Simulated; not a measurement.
# O6CaBa2W, PBE: a self-consistent calculation at fixed positions

Program: an electronic-structure code (development build), plane waves with its own PAW datasets. The cell is strained, with displaced atoms. It was generated, and needn't be a real material.

## Input

Lengths are in Å, energies in eV and positions fractional. Keys for the starting density, mixing and convergence are left out.

```yaml
crystal:
  lattice:
    - [-0.024404, 6.053084, 0.111576]
    - [6.175805, -0.024404, 0.055419]
    - [3.036463, 2.935343, -4.213673]
  atoms:
    - { symbol: O, position: [0.268362, 0.206001, 0.98785] }
    - { symbol: O, position: [0.229134, 0.734857, 0.975077] }
    - { symbol: O, position: [0.697058, 0.766764, 0.031944] }
    - { symbol: O, position: [0.784352, 0.266992, 0.999491] }
    - { symbol: Ca, position: [0.485482, 0.491447, 0.009753] }
    - { symbol: Ba, position: [0.75785, 0.255668, 0.49906] }
    - { symbol: Ba, position: [0.254373, 0.767489, 0.489725] }
    - { symbol: W, position: [0.022616, 0.019787, 0.975942] }
    - { symbol: O, position: [0.220764, 0.210349, 0.543666] }
    - { symbol: O, position: [0.774895, 0.767303, 0.451248] }
kpoints:
  mp_grid: { grid: [4, 4, 4], shift: [0.5, 0.5, 0.0] }
magnetization:
  spin_polarized: false
scf:
  occupations: { method: fermi_dirac }
  lower_state_search: "off"
hamiltonian:
  pseudopotentials: { kind: paw }
  xc: pbe
basis:
  ecutwfc: 420
```

## Result

- Free energy: -27516.9375 eV per cell, -2751.6938 eV per atom (its zero depends on the PAW datasets)
- Energy extrapolated to zero smearing: -27516.9374 eV per cell
- Valence electrons: 80
- k-points at the start of the run: 32
- Spin: not polarised

Electrons near each atom are the smooth valence density's integral over a sphere (radii in Å: O 0.95, Ca 1.40, Ba 1.40, W 1.40). The spheres may overlap, only waves up to 11 Å⁻¹ are summed, and the values aren't ionic charges.

| Atom | Electrons |
|---|---|
| O 1 | 5.70 |
| O 2 | 5.62 |
| O 3 | 5.59 |
| O 4 | 5.61 |
| Ca 5 | 8.82 |
| Ba 6 | 7.33 |
| Ba 7 | 7.35 |
| W 8 | 12.68 |
| O 9 | 5.73 |
| O 10 | 5.62 |

Long-wave Fourier components of the smooth valence density, as the integral over the cell of the density times exp(-iG·r), in electrons:

| h k l | d, Å | Re | Im |
|---|---|---|---|
| 0 1 0 | 5.058 | 6.10 | -1.19 |
| 1 0 0 | 5.034 | 4.12 | -2.34 |
| 0 1 1 | 4.971 | 5.46 | 0.42 |
| 1 0 1 | 4.862 | 5.25 | 0.00 |
| 1 -1 0 | 4.340 | 15.3 | -0.25 |
| 1 1 1 | 4.303 | 15.6 | 0.32 |
| 0 0 1 | 4.294 | 16.5 | 0.62 |
| 1 1 0 | 3.101 | 11.2 | -4.87 |
| 0 2 1 | 3.087 | 12.5 | -1.30 |
| 1 -1 -1 | 3.074 | 9.92 | 1.77 |
| 1 -1 1 | 3.032 | 10.8 | 0.94 |
| 2 0 1 | 3.025 | 11.9 | -1.50 |
| 1 1 2 | 2.982 | 10.2 | -0.61 |
| 1 2 1 | 2.636 | -3.32 | -2.49 |

This state isn't known to be the ground state.
